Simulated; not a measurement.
# F4CuLa2, r2SCAN +U with spin-orbit coupling: a self-consistent calculation at fixed positions

Program: an electronic-structure code (development build), plane waves with its own PAW datasets. The cell is a known structure type with other elements put in, at an estimated volume. It was generated, and needn't be a real material.

## Input

Lengths are in Å, energies in eV and positions fractional. Keys for the starting density, mixing and convergence are left out.

```yaml
crystal:
  lattice:
    - [-2.750315, 2.772871, 0.0]
    - [2.750315, 0.0, 6.751472]
    - [2.750315, 2.772871, 0.0]
  atoms:
    - { symbol: F, position: [0.0, 0.0, 0.5] }
    - { symbol: F, position: [0.5, 0.0, 0.0] }
    - { symbol: F, position: [0.182, 0.364, 0.818] }
    - { symbol: F, position: [0.818, 0.636, 0.182] }
    - { symbol: Cu, position: [0.0, 0.0, 0.0], spin: 1, spin_axis: [0.70421, 0.70999, 0.0] }
    - { symbol: La, position: [0.362, 0.724, 0.638] }
    - { symbol: La, position: [0.638, 0.276, 0.362] }
kpoints:
  mp_grid: { grid: [5, 3, 5], shift: [0.0, 0.5, 0.0] }
magnetization:
  noncollinear: true
  spin_orbit: true
scf:
  occupations: { method: fermi_dirac, width: 0.027 }
hamiltonian:
  pseudopotentials: { kind: paw_fr }
  xc: r2scan
  hubbard:
    projectors: all-electron-ortho-atomic
    sites: [{ species: Cu, l: d, u_eff: 4.33 }]
basis:
  ecutwfc: 500
```

## Result

- Free energy: -22373.8894 eV per cell, -3196.2699 eV per atom (its zero depends on the PAW datasets)
- Energy extrapolated to zero smearing: -22373.8842 eV per cell
- Valence electrons: 69
- k-points at the start of the run: 38
- Spin: spinor wavefunctions
- Total spin moment of the cell: about (1.8, 1.8, 0.0) μB

Electrons near each atom are the smooth valence density's integral over a sphere (radii in Å: F 0.96, Cu 1.40, La 1.40). The spheres may overlap, only waves up to 11 Å⁻¹ are summed, and the values aren't ionic charges. The spin moments are the program's own, under a smooth weight round each atom that overlaps its neighbours', so an atom can show some of a neighbour's spin and they needn't add up to the total.

| Atom | Electrons | Spin moment (x, y, z), μB |
|---|---|---|
| F 1 | 6.80 | 0.05, 0.05, 0.00 |
| F 2 | 6.80 | 0.05, 0.05, 0.00 |
| F 3 | 6.72 | 0.10, 0.11, 0.00 |
| F 4 | 6.72 | 0.10, 0.11, 0.00 |
| Cu 5 | 19.13 | 0.02, 0.02, 0.00 |
| La 6 | 8.24 | 0.30, 0.30, 0.00 |
| La 7 | 8.24 | 0.30, 0.30, 0.00 |

Eigenvalues of the Hubbard occupation matrices (spin and orbital together):

- Cu 5 3d: 0.98 0.98 0.99 0.99 0.99 0.99 0.99 0.99 0.99 0.99

Long-wave Fourier components of the smooth valence density, as its integral over the cell times exp(-iG·r), in electrons:

| h k l | d, Å | Re | Im |
|---|---|---|---|
| 0 1 0 | 6.752 | 19.5 | 0.00 |
| 0 0 1 | 3.752 | 13.7 | 0.00 |
| 0 1 1 | 3.752 | 13.7 | 0.00 |
| 1 0 0 | 3.752 | 13.7 | 0.00 |
| 1 -1 0 | 3.752 | 13.7 | 0.00 |
| 0 2 0 | 3.376 | 16.1 | 0.00 |
| 0 1 -1 | 2.950 | 10.8 | 0.00 |
| 0 2 1 | 2.950 | 10.8 | 0.00 |
| 1 1 0 | 2.950 | 10.8 | 0.00 |
| 1 -2 0 | 2.950 | 10.8 | 0.00 |
| 1 0 1 | 2.773 | 21.1 | 0.00 |
| 1 -1 -1 | 2.750 | 20.9 | 0.00 |
| 1 1 1 | 2.565 | -3.67 | 0.00 |
| 1 -1 1 | 2.565 | -3.67 | 0.00 |

This state isn't known to be the ground state.
